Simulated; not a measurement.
# Sb3CuHf2, PBE: a self-consistent calculation at fixed positions

Program: an electronic-structure code (development build), plane waves with its own PAW datasets. The cell is disordered. It was generated, and needn't be a real material.

## Input

Lengths are in Å, energies in eV and positions fractional. Keys for the starting density, mixing and convergence are left out.

```yaml
crystal:
  lattice:
    - [4.725484, -0.03711, -0.438113]
    - [1.16164, 5.361765, 0.247805]
    - [1.293605, -1.67026, 5.584628]
  atoms:
    - { symbol: Sb, position: [0.877292, 0.328573, 0.982611] }
    - { symbol: Cu, position: [0.652581, 0.980504, 0.711786] }
    - { symbol: Hf, position: [0.205626, 0.692222, 0.808659] }
    - { symbol: Hf, position: [0.83095, 0.38192, 0.495419] }
    - { symbol: Sb, position: [0.437774, 0.047485, 0.315198] }
    - { symbol: Sb, position: [0.329816, 0.558752, 0.258309] }
kpoints:
  mp_grid: { grid: [4, 4, 3], shift: [0.5, 0.5, 0.0] }
magnetization:
  spin_polarized: false
scf:
  occupations: { method: fermi_dirac }
  lower_state_search: "off"
hamiltonian:
  pseudopotentials: { kind: paw }
  xc: pbe
basis:
  ecutwfc: 420
```

## Result

- Free energy: -57520.0577 eV per cell, -9586.6763 eV per atom (its zero depends on the PAW datasets)
- Energy extrapolated to zero smearing: -57519.9898 eV per cell
- Valence electrons: 116
- k-points at the start of the run: 24
- Spin: not polarised

Electrons near each atom are the smooth valence density's integral over a sphere (radii in Å: Sb 1.40, Cu 1.40, Hf 1.40). The spheres may overlap, only waves up to 11 Å⁻¹ are summed, and the values aren't ionic charges.

| Atom | Electrons |
|---|---|
| Sb 1 | 13.19 |
| Cu 2 | 18.37 |
| Hf 3 | 23.72 |
| Hf 4 | 23.90 |
| Sb 5 | 13.17 |
| Sb 6 | 13.31 |

Long-wave Fourier components of the smooth valence density, as its integral over the cell times exp(-iG·r), in electrons:

| h k l | d, Å | Re | Im |
|---|---|---|---|
| 0 0 1 | 5.777 | -12.0 | 14.8 |
| 0 1 0 | 5.253 | -12.8 | -2.15 |
| 1 0 0 | 4.580 | -1.35 | 5.42 |
| 0 1 -1 | 4.391 | 18.4 | 2.48 |
| 1 0 1 | 3.940 | -2.07 | -7.09 |
| 1 1 0 | 3.926 | 10.2 | 0.02 |
| 0 1 1 | 3.524 | -17.1 | 20.0 |
| 1 0 -1 | 3.318 | 13.2 | -26.3 |
| 1 1 -1 | 3.267 | 24.6 | 4.66 |
| 1 1 1 | 3.228 | -5.90 | 15.1 |
| 1 -1 0 | 3.116 | -56.0 | 15.1 |
| 1 -1 1 | 3.080 | -4.61 | -10.7 |
| 0 0 2 | 2.889 | -14.4 | 14.7 |
| 0 1 -2 | 2.801 | -16.0 | -25.7 |

This state isn't known to be the ground state.
